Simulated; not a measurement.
# AgAs4O6K, a composed functional: a self-consistent calculation at fixed positions

Program: an electronic-structure code (development build), plane waves with its own PAW datasets. The cell is a known structure type with other elements put in, then strained and with its atoms displaced. It was generated, and needn't be a real material.

## Input

Lengths are in Å, energies in eV and positions fractional. Keys for the starting density, mixing and convergence are left out.

```yaml
crystal:
  lattice:
    - [2.514876, 4.365949, -0.034248]
    - [-2.512423, 4.364533, -0.016178]
    - [-0.031398, -0.050587, 8.737142]
  atoms:
    - { symbol: Ag, position: [0.005197, 0.007794, 0.994301] }
    - { symbol: As, position: [0.34591, 0.314344, 0.2136] }
    - { symbol: As, position: [0.665127, 0.671129, 0.22048] }
    - { symbol: As, position: [0.329526, 0.321357, 0.77789] }
    - { symbol: As, position: [0.661635, 0.670171, 0.779986] }
    - { symbol: O, position: [0.502784, 0.505741, 0.320219] }
    - { symbol: O, position: [0.510904, 0.992341, 0.316108] }
    - { symbol: O, position: [0.987747, 0.514425, 0.309997] }
    - { symbol: O, position: [0.000961, 0.503765, 0.673058] }
    - { symbol: O, position: [0.500471, 0.002123, 0.677131] }
    - { symbol: O, position: [0.494832, 0.512124, 0.677125] }
    - { symbol: K, position: [0.001416, 0.003938, 0.490568] }
kpoints:
  mp_grid: { grid: [4, 4, 2], shift: [0.5, 0.5, 0.5] }
magnetization:
  spin_polarized: false
scf:
  occupations: { method: fermi_dirac }
  lower_state_search: "off"
hamiltonian:
  pseudopotentials: { kind: paw }
  xc: { exchange: r2scan, correlation: pbe }
basis:
  ecutwfc: 500
```

## Result

- Free energy: -32009.3694 eV per cell, -2667.4475 eV per atom (its zero depends on the PAW datasets)
- Energy extrapolated to zero smearing: -32009.3652 eV per cell
- Valence electrons: 124
- k-points at the start of the run: 16
- Spin: not polarised

Electrons near each atom are the smooth valence density's integral over a sphere (radii in Å: Ag 1.40, As 1.40, O 0.95, K 1.40). The spheres may overlap, only waves up to 11 Å⁻¹ are summed, and the values aren't ionic charges.

| Atom | Electrons |
|---|---|
| Ag 1 | 17.93 |
| As 2 | 15.65 |
| As 3 | 16.81 |
| As 4 | 15.98 |
| As 5 | 15.95 |
| O 6 | 5.98 |
| O 7 | 6.12 |
| O 8 | 6.07 |
| O 9 | 5.98 |
| O 10 | 6.07 |
| O 11 | 5.97 |
| K 12 | 7.83 |

Long-wave Fourier components of the smooth valence density, as its integral over the cell times exp(-iG·r), in electrons:

| h k l | d, Å | Re | Im |
|---|---|---|---|
| 0 0 1 | 8.736 | 6.06 | -0.08 |
| 0 0 2 | 4.368 | -41.6 | -0.37 |
| 1 1 0 | 4.365 | -13.9 | -2.46 |
| 1 0 0 | 4.357 | -13.4 | 0.26 |
| 0 1 0 | 4.356 | -9.86 | -0.27 |
| 1 1 -1 | 3.923 | 7.56 | -0.95 |
| 1 0 -1 | 3.918 | 6.53 | -1.69 |
| 0 1 1 | 3.899 | 9.39 | -1.79 |
| 0 1 -1 | 3.897 | 8.55 | -1.35 |
| 1 1 1 | 3.887 | 8.16 | -0.77 |
| 1 0 1 | 3.881 | 10.1 | -0.11 |
| 1 1 -2 | 3.106 | 42.7 | -3.05 |
| 1 0 -2 | 3.104 | 44.2 | -3.25 |
| 0 1 2 | 3.085 | 39.0 | 0.98 |

This state isn't known to be the ground state.
